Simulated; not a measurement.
# CrF5ClMg, PBEsol: a self-consistent calculation at fixed positions

Program: an electronic-structure code (development build), plane waves with its own PAW datasets. The cell is a crystal's, with a point defect. It was generated, and needn't be a real material.

## Input

Lengths are in Å, energies in eV and positions fractional. Keys for the starting density, mixing and convergence are left out.

```yaml
crystal:
  lattice:
    - [5.510306, -0.011336, -0.094708]
    - [-2.764971, 4.362592, 0.014151]
    - [-0.074954, -2.937605, 4.718249]
  atoms:
    - { symbol: Cr, position: [0.01235, 0.973198, 0.017393] }
    - { symbol: F, position: [0.223258, 0.894454, 0.737787] }
    - { symbol: Cl, position: [0.887232, 0.103778, 0.748977] }
    - { symbol: F, position: [0.627361, 0.516774, 0.789112] }
    - { symbol: F, position: [0.784826, 0.085408, 0.221059] }
    - { symbol: F, position: [0.118586, 0.91148, 0.239895] }
    - { symbol: F, position: [0.347585, 0.523655, 0.21845] }
    - { symbol: Mg, position: [0.514317, 0.016126, 0.51187] }
kpoints:
  mp_grid: { grid: [4, 5, 4], shift: [0.0, 0.0, 0.0] }
magnetization:
  spin_polarized: false
scf:
  occupations: { method: fermi_dirac }
  lower_state_search: "off"
hamiltonian:
  pseudopotentials: { kind: paw }
  xc: pbesol
basis:
  ecutwfc: 420
```

## Result

- Free energy: -10327.4342 eV per cell, -1290.9293 eV per atom (its zero depends on the PAW datasets)
- Energy extrapolated to zero smearing: -10327.2675 eV per cell
- Valence electrons: 66
- k-points at the start of the run: 42
- Spin: not polarised

Electrons near each atom are the smooth valence density's integral over a sphere (radii in Å: Cr 1.40, F 0.96, Cl 1.28, Mg 1.40). The spheres may overlap, only waves up to 11 Å⁻¹ are summed, and the values aren't ionic charges.

| Atom | Electrons |
|---|---|
| Cr 1 | 15.39 |
| F 2 | 6.68 |
| Cl 3 | 6.42 |
| F 4 | 6.70 |
| F 5 | 6.68 |
| F 6 | 6.84 |
| F 7 | 6.69 |
| Mg 8 | 9.56 |

Long-wave Fourier components of the smooth valence density, as its integral over the cell times exp(-iG·r), in electrons:

| h k l | d, Å | Re | Im |
|---|---|---|---|
| 0 0 1 | 4.694 | 6.92 | -1.52 |
| 1 -1 0 | 4.457 | 8.12 | -1.57 |
| 1 0 0 | 4.364 | 5.78 | -1.69 |
| 0 1 -1 | 4.179 | 1.11 | 4.31 |
| 1 0 -1 | 3.945 | 21.4 | 3.39 |
| 1 -1 1 | 3.851 | 28.9 | -2.81 |
| 0 1 0 | 3.680 | 24.1 | 3.56 |
| 1 -1 -1 | 2.839 | 7.65 | 0.43 |
| 0 1 -2 | 2.758 | 9.19 | 4.20 |
| 1 0 1 | 2.757 | 10.9 | -3.88 |
| 2 -1 0 | 2.754 | 3.12 | -3.43 |
| 1 -2 1 | 2.574 | 2.71 | -6.88 |
| 1 1 -1 | 2.564 | 3.68 | 3.68 |
| 1 0 -2 | 2.449 | 2.34 | 4.64 |

This state isn't known to be the ground state.
